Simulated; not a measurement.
# LiF6Rh, LDA +U: a self-consistent calculation at fixed positions

Program: an electronic-structure code (development build), plane waves with its own PAW datasets. The cell is a crystal's, with a point defect. It was generated, and needn't be a real material.

## Input

Lengths are in Å, energies in eV and positions fractional. Keys for the starting density, mixing and convergence are left out.

```yaml
crystal:
  lattice:
    - [2.473821, 4.325209, 0.013201]
    - [-2.598513, 4.397201, 0.059071]
    - [0.000268, -2.869904, 4.369872]
  atoms:
    - { symbol: Li, position: [0.572135, 0.485945, 0.496161] }
    - { symbol: F, position: [0.972416, 0.009611, 0.976814] }
    - { symbol: Rh, position: [0.218156, 0.867867, 0.731231] }
    - { symbol: F, position: [0.676433, 0.221042, 0.766065] }
    - { symbol: F, position: [0.847097, 0.650871, 0.774039] }
    - { symbol: F, position: [0.786221, 0.070844, 0.199182] }
    - { symbol: F, position: [0.343547, 0.744773, 0.189088] }
    - { symbol: F, position: [0.126754, 0.319111, 0.254684] }
kpoints:
  mp_grid: { grid: [5, 4, 4], shift: [0.5, 0.5, 0.5] }
magnetization:
  spin_polarized: true
scf:
  occupations: { method: fermi_dirac }
hamiltonian:
  pseudopotentials: { kind: paw }
  xc: lda
  hubbard:
    projectors: all-electron-ortho-atomic
    sites: [{ species: Rh, l: d, u_eff: 1.86 }]
    double_counting: amf
basis:
  ecutwfc: 420
```

## Result

- Free energy: -11225.7204 eV per cell, -1403.2151 eV per atom (its zero depends on the PAW datasets)
- Energy extrapolated to zero smearing: -11225.6530 eV per cell
- Valence electrons: 62
- k-points at the start of the run: 40
- Spin: collinear
- Total spin moment of the cell: about -0.1 μB

Electrons near each atom are the smooth valence density's integral over a sphere (radii in Å: Li 1.40, F 0.96, Rh 1.40). The spheres may overlap, only waves up to 11 Å⁻¹ are summed, and the values aren't ionic charges. The spin moments are the program's own, from other spheres that don't overlap.

| Atom | Electrons | Spin moment, μB |
|---|---|---|
| Li 1 | 4.12 | 0.00 |
| F 2 | 6.66 | 0.45 |
| Rh 3 | 15.70 | -1.03 |
| F 4 | 6.56 | 0.19 |
| F 5 | 6.60 | 0.11 |
| F 6 | 6.57 | 0.16 |
| F 7 | 6.53 | 0.05 |
| F 8 | 6.50 | 0.30 |

Eigenvalues of the Hubbard occupation matrices (spin up; spin down):

- Rh 3 4d: 0.13 0.40 0.53 0.98 0.99; 0.65 0.92 0.98 0.98 0.99

Long-wave Fourier components of the smooth valence density, as the integral over the cell of the density times exp(-iG·r), in electrons:

| h k l | d, Å | Re | Im |
|---|---|---|---|
| 0 0 1 | 4.393 | 7.82 | 8.23 |
| 0 1 0 | 4.237 | 12.6 | 5.98 |
| 1 1 -1 | 4.119 | 2.99 | -4.85 |
| 1 0 0 | 4.105 | 9.42 | -3.56 |
| 1 1 0 | 3.664 | 19.5 | -3.33 |
| 0 1 -1 | 3.640 | 17.8 | -3.56 |
| 1 0 -1 | 3.631 | 8.12 | 1.09 |
| 0 1 1 | 2.676 | -1.42 | 3.59 |
| 1 0 1 | 2.613 | 3.16 | 3.47 |
| 1 1 -2 | 2.608 | -0.56 | 8.24 |
| 1 2 -1 | 2.553 | -7.02 | -8.40 |
| 1 -1 0 | 2.535 | -5.70 | -1.05 |
| 2 1 -1 | 2.491 | -11.4 | -1.08 |
| 1 1 1 | 2.272 | 5.11 | 6.78 |

This state isn't known to be the ground state.
